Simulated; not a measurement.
# Ca2Cd2I2S4, r2SCAN: a self-consistent calculation at fixed positions

Program: an electronic-structure code (development build), plane waves with its own PAW datasets. The cell is a known structure type with other elements put in, at an estimated volume. It was generated, and needn't be a real material.

## Input

Lengths are in Å, energies in eV and positions fractional. Keys for the starting density, mixing and convergence are left out.

```yaml
crystal:
  lattice:
    - [0.0, 4.085863, 0.0]
    - [6.607956, -2.042931, 0.0]
    - [0.182265, 0.0, -9.758745]
  atoms:
    - { symbol: Ca, position: [0.28313, 0.56626, 0.30409] }
    - { symbol: Ca, position: [0.71687, 0.43374, 0.69591] }
    - { symbol: Cd, position: [0.0, 0.0, 0.5] }
    - { symbol: Cd, position: [0.0, 0.0, 0.0] }
    - { symbol: I, position: [0.63792, 0.27584, 0.0724] }
    - { symbol: I, position: [0.36208, 0.72416, 0.9276] }
    - { symbol: S, position: [0.9196, 0.8392, 0.2559] }
    - { symbol: S, position: [0.0804, 0.1608, 0.7441] }
    - { symbol: S, position: [0.3567, 0.7134, 0.5534] }
    - { symbol: S, position: [0.6433, 0.2866, 0.4466] }
kpoints:
  mp_grid: { grid: [5, 3, 2], shift: [0.0, 0.0, 0.0] }
magnetization:
  spin_polarized: false
scf:
  occupations: { method: fermi_dirac }
  lower_state_search: "off"
hamiltonian:
  pseudopotentials: { kind: paw }
  xc: r2scan
total_charge: 1
basis:
  ecutwfc: 500
```

## Result

- Free energy: -38875.2340 eV per cell, -3887.5234 eV per atom (its zero depends on the PAW datasets)
- Energy extrapolated to zero smearing: -38875.0633 eV per cell
- Valence electrons: 117
- k-points at the start of the run: 16
- Spin: not polarised

Electrons near each atom are the smooth valence density's integral over a sphere (radii in Å: Ca 1.40, Cd 1.40, I 1.40, S 1.32). The spheres may overlap, only waves up to 11 Å⁻¹ are summed, and the values aren't ionic charges.

| Atom | Electrons |
|---|---|
| Ca 1 | 8.39 |
| Ca 2 | 8.39 |
| Cd 3 | 18.52 |
| Cd 4 | 18.67 |
| I 5 | 15.07 |
| I 6 | 15.07 |
| S 7 | 5.20 |
| S 8 | 5.20 |
| S 9 | 5.14 |
| S 10 | 5.14 |

Long-wave Fourier components of the smooth valence density, as its integral over the cell times exp(-iG·r), in electrons:

| h k l | d, Å | Re | Im |
|---|---|---|---|
| 0 0 1 | 9.759 | 11.7 | 0.00 |
| 0 1 0 | 6.607 | 19.1 | 0.00 |
| 0 1 1 | 5.519 | 1.42 | 0.00 |
| 0 1 -1 | 5.424 | 3.78 | 0.00 |
| 0 0 2 | 4.879 | 36.6 | 0.00 |
| 0 1 2 | 3.961 | 14.1 | 0.00 |
| 1 0 0 | 3.904 | 14.1 | 0.00 |
| 1 -1 0 | 3.904 | 14.1 | 0.00 |
| 0 1 -2 | 3.890 | 51.0 | 0.00 |
| 1 -1 -1 | 3.631 | -7.67 | 0.00 |
| 1 0 1 | 3.631 | -7.68 | 0.00 |
| 1 0 -1 | 3.617 | -10.0 | 0.00 |
| 1 -1 1 | 3.617 | -10.0 | 0.00 |
| 0 2 0 | 3.303 | 7.68 | 0.00 |

This state isn't known to be the ground state.
